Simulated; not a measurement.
# Rb2Br6Co2, revPBE: a self-consistent calculation at fixed positions

Program: an electronic-structure code (development build), plane waves with its own PAW datasets. The cell is a known structure type with other elements put in, at an estimated volume. It was generated, and needn't be a real material.

## Input

Lengths are in Å, energies in eV and positions fractional. Keys for the starting density, mixing and convergence are left out.

```yaml
crystal:
  lattice:
    - [3.717879, 6.439554, 0.0]
    - [-3.717879, 6.439554, 0.0]
    - [0.0, 0.0, 6.51999]
  atoms:
    - { symbol: Rb, position: [0.3333, 0.3334, 0.75] }
    - { symbol: Rb, position: [0.6666, 0.6667, 0.25] }
    - { symbol: Br, position: [0.16, 0.16, 0.25] }
    - { symbol: Br, position: [0.84, 0.32, 0.75] }
    - { symbol: Br, position: [0.68, 0.16, 0.25] }
    - { symbol: Br, position: [0.84, 0.84, 0.75] }
    - { symbol: Br, position: [0.16, 0.68, 0.25] }
    - { symbol: Br, position: [0.32, 0.84, 0.75] }
    - { symbol: Co, position: [0.0, 0.0, 0.0], spin: 3.0 }
    - { symbol: Co, position: [0.0, 0.0, 0.5], spin: -3.0 }
kpoints:
  mp_grid: { grid: [3, 3, 3], shift: [0.0, 0.0, 0.5] }
magnetization:
  spin_polarized: true
  magnetic_field: -5.34
scf:
  occupations: { method: gaussian, width: 0.137 }
hamiltonian:
  pseudopotentials: { kind: paw }
  xc: revpbe
total_charge: -2
basis:
  ecutwfc: 420
```

## Result

- Free energy: -33528.1414 eV per cell, -3352.8141 eV per atom (its zero depends on the PAW datasets)
- Energy extrapolated to zero smearing: -33528.1414 eV per cell
- Valence electrons: 96
- k-points at the start of the run: 10
- Spin: collinear
- Total spin moment of the cell: about 0.0 μB

Electrons near each atom are the smooth valence density's integral over a sphere (radii in Å: Rb 1.40, Br 1.40, Co 1.39). The spheres may overlap, only waves up to 11 Å⁻¹ are summed, and the values aren't ionic charges. The spin moments are the program's own, from other spheres that don't overlap.

| Atom | Electrons | Spin moment, μB |
|---|---|---|
| Rb 1 | 7.46 | 0.00 |
| Rb 2 | 7.46 | 0.00 |
| Br 3 | 6.20 | 0.00 |
| Br 4 | 6.20 | 0.00 |
| Br 5 | 6.20 | 0.00 |
| Br 6 | 6.20 | 0.00 |
| Br 7 | 6.20 | 0.00 |
| Br 8 | 6.20 | 0.00 |
| Co 9 | 16.32 | 1.81 |
| Co 10 | 16.32 | -1.81 |

Long-wave Fourier components of the smooth valence density, as its integral over the cell times exp(-iG·r), in electrons:

| h k l | d, Å | Re | Im |
|---|---|---|---|
| 1 0 0 | 6.440 | 32.0 | 0.00 |
| 0 1 0 | 6.440 | 32.0 | 0.00 |
| 1 1 0 | 6.440 | 32.0 | 0.00 |
| 0 1 1 | 4.582 | 2.79 | 0.00 |
| 0 1 -1 | 4.582 | -2.79 | 0.00 |
| 1 0 1 | 4.582 | 2.79 | 0.00 |
| 1 0 -1 | 4.582 | -2.79 | 0.00 |
| 1 1 1 | 4.582 | -2.80 | 0.00 |
| 1 1 -1 | 4.582 | 2.80 | 0.00 |
| 1 -1 0 | 3.718 | 30.0 | 0.01 |
| 2 1 0 | 3.718 | 30.0 | 0.00 |
| 1 2 0 | 3.718 | 30.0 | 0.00 |
| 0 0 2 | 3.260 | -3.10 | 0.00 |
| 2 0 0 | 3.220 | 11.8 | 0.00 |

This state isn't known to be the ground state.
